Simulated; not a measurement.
# Zn2Na2Sb2, r2SCAN: a self-consistent calculation at fixed positions

Program: an electronic-structure code (development build), plane waves with its own PAW datasets. The cell is strained, with displaced atoms. It was generated, and needn't be a real material.

## Input

Lengths are in Å, energies in eV and positions fractional. Keys for the starting density, mixing and convergence are left out.

```yaml
crystal:
  lattice:
    - [4.204665, -0.071395, -0.025644]
    - [-0.071395, 4.553789, 0.012563]
    - [-0.04326, 0.021194, 7.295664]
  atoms:
    - { symbol: Zn, position: [0.701789, 0.23411, 0.484888] }
    - { symbol: Zn, position: [0.211482, 0.7579, 0.47394] }
    - { symbol: Na, position: [0.184252, 0.268594, 0.142297] }
    - { symbol: Na, position: [0.80998, 0.804007, 0.813671] }
    - { symbol: Sb, position: [0.242714, 0.258774, 0.730113] }
    - { symbol: Sb, position: [0.784392, 0.735872, 0.27036] }
kpoints:
  mp_grid: { grid: [4, 4, 3], shift: [0.0, 0.0, 0.5] }
magnetization:
  spin_polarized: false
scf:
  occupations: { method: cold, width: 0.2981 }
  lower_state_search: "off"
hamiltonian:
  pseudopotentials: { kind: paw }
  xc: r2scan
basis:
  ecutwfc: 500
```

## Result

- Free energy: -22628.2177 eV per cell, -3771.3696 eV per atom (its zero depends on the PAW datasets)
- Energy extrapolated to zero smearing: -22628.2222 eV per cell
- Valence electrons: 72
- k-points at the start of the run: 26
- Spin: not polarised

Electrons near each atom are the smooth valence density's integral over a sphere (radii in Å: Zn 1.40, Na 1.40, Sb 1.40). The spheres may overlap, only waves up to 11 Å⁻¹ are summed, and the values aren't ionic charges.

| Atom | Electrons |
|---|---|
| Zn 1 | 11.20 |
| Zn 2 | 11.36 |
| Na 3 | 8.29 |
| Na 4 | 8.31 |
| Sb 5 | 13.23 |
| Sb 6 | 13.34 |

Long-wave Fourier components of the smooth valence density, as the integral over the cell of the density times exp(-iG·r), in electrons:

| h k l | d, Å | Re | Im |
|---|---|---|---|
| 0 0 1 | 7.295 | -17.0 | -1.64 |
| 0 1 0 | 4.552 | 1.48 | -0.37 |
| 1 0 0 | 4.203 | 8.11 | -0.30 |
| 0 1 1 | 3.871 | 9.21 | 1.28 |
| 0 1 -1 | 3.853 | -10.7 | -4.90 |
| 1 0 -1 | 3.661 | -5.50 | 0.21 |
| 0 0 2 | 3.648 | -8.72 | 2.93 |
| 1 0 1 | 3.623 | 11.4 | -3.08 |
| 1 -1 0 | 3.139 | 13.9 | -2.94 |
| 1 1 0 | 3.039 | -13.2 | 8.64 |
| 1 -1 -1 | 2.897 | 21.1 | 2.16 |
| 1 -1 1 | 2.871 | 18.6 | 10.2 |
| 0 1 2 | 2.854 | -15.0 | -0.62 |
| 0 1 -2 | 2.839 | 17.0 | -5.63 |

This state isn't known to be the ground state.
